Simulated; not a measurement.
# LiRuTe6, PBE: a self-consistent calculation at fixed positions

Program: an electronic-structure code (development build), plane waves with its own PAW datasets. The cell is disordered. It was generated, and needn't be a real material.

## Input

Lengths are in Å, energies in eV and positions fractional. Keys for the starting density, mixing and convergence are left out.

```yaml
crystal:
  lattice:
    - [7.267095, -0.431029, -1.204056]
    - [-0.08202, 6.261644, -0.410235]
    - [-0.295507, -1.463517, 6.19331]
  atoms:
    - { symbol: Li, position: [0.506075, 0.432522, 0.426586] }
    - { symbol: Ru, position: [0.049897, 0.384704, 0.355309] }
    - { symbol: Te, position: [0.486599, 0.937952, 0.454262] }
    - { symbol: Te, position: [0.76247, 0.359665, 0.864047] }
    - { symbol: Te, position: [0.455235, 0.022689, 0.970443] }
    - { symbol: Te, position: [0.865765, 0.852912, 0.256836] }
    - { symbol: Te, position: [0.947763, 0.8313, 0.768885] }
    - { symbol: Te, position: [0.30704, 0.512395, 0.962033] }
kpoints:
  mp_grid: { grid: [3, 3, 3], shift: [0.0, 0.0, 0.0] }
magnetization:
  spin_polarized: false
scf:
  occupations: { method: fermi_dirac }
  lower_state_search: "off"
hamiltonian:
  pseudopotentials: { kind: paw }
  xc: pbe
basis:
  ecutwfc: 420
```

## Result

- Free energy: -47957.7384 eV per cell, -5994.7173 eV per atom (its zero depends on the PAW datasets)
- Energy extrapolated to zero smearing: -47957.5444 eV per cell
- Valence electrons: 115
- k-points at the start of the run: 14
- Spin: not polarised

Electrons near each atom are the smooth valence density's integral over a sphere (radii in Å: Li 1.40, Ru 1.40, Te 1.40). The spheres may overlap, only waves up to 11 Å⁻¹ are summed, and the values aren't ionic charges.

| Atom | Electrons |
|---|---|
| Li 1 | 2.31 |
| Ru 2 | 14.47 |
| Te 3 | 13.91 |
| Te 4 | 13.86 |
| Te 5 | 13.88 |
| Te 6 | 13.85 |
| Te 7 | 13.85 |
| Te 8 | 13.86 |

Long-wave Fourier components of the smooth valence density, as its integral over the cell times exp(-iG·r), in electrons:

| h k l | d, Å | Re | Im |
|---|---|---|---|
| 1 0 0 | 7.187 | 2.42 | 6.58 |
| 0 1 0 | 5.956 | 6.11 | 6.34 |
| 0 0 1 | 5.946 | 12.9 | 0.07 |
| 1 0 -1 | 5.169 | -4.04 | 1.02 |
| 0 1 -1 | 5.065 | -9.25 | -1.97 |
| 1 -1 0 | 4.893 | -13.1 | 4.27 |
| 1 1 0 | 4.330 | -18.3 | 14.8 |
| 1 1 -1 | 4.308 | 15.7 | -9.14 |
| 1 0 1 | 4.157 | -11.3 | -6.86 |
| 1 -1 1 | 3.991 | 18.3 | -12.0 |
| 0 1 1 | 3.676 | -6.54 | -6.65 |
| 1 -1 -1 | 3.596 | -17.6 | -3.48 |
| 2 0 0 | 3.594 | 19.0 | 26.8 |
| 2 0 -1 | 3.425 | -17.2 | 24.8 |

This state isn't known to be the ground state.
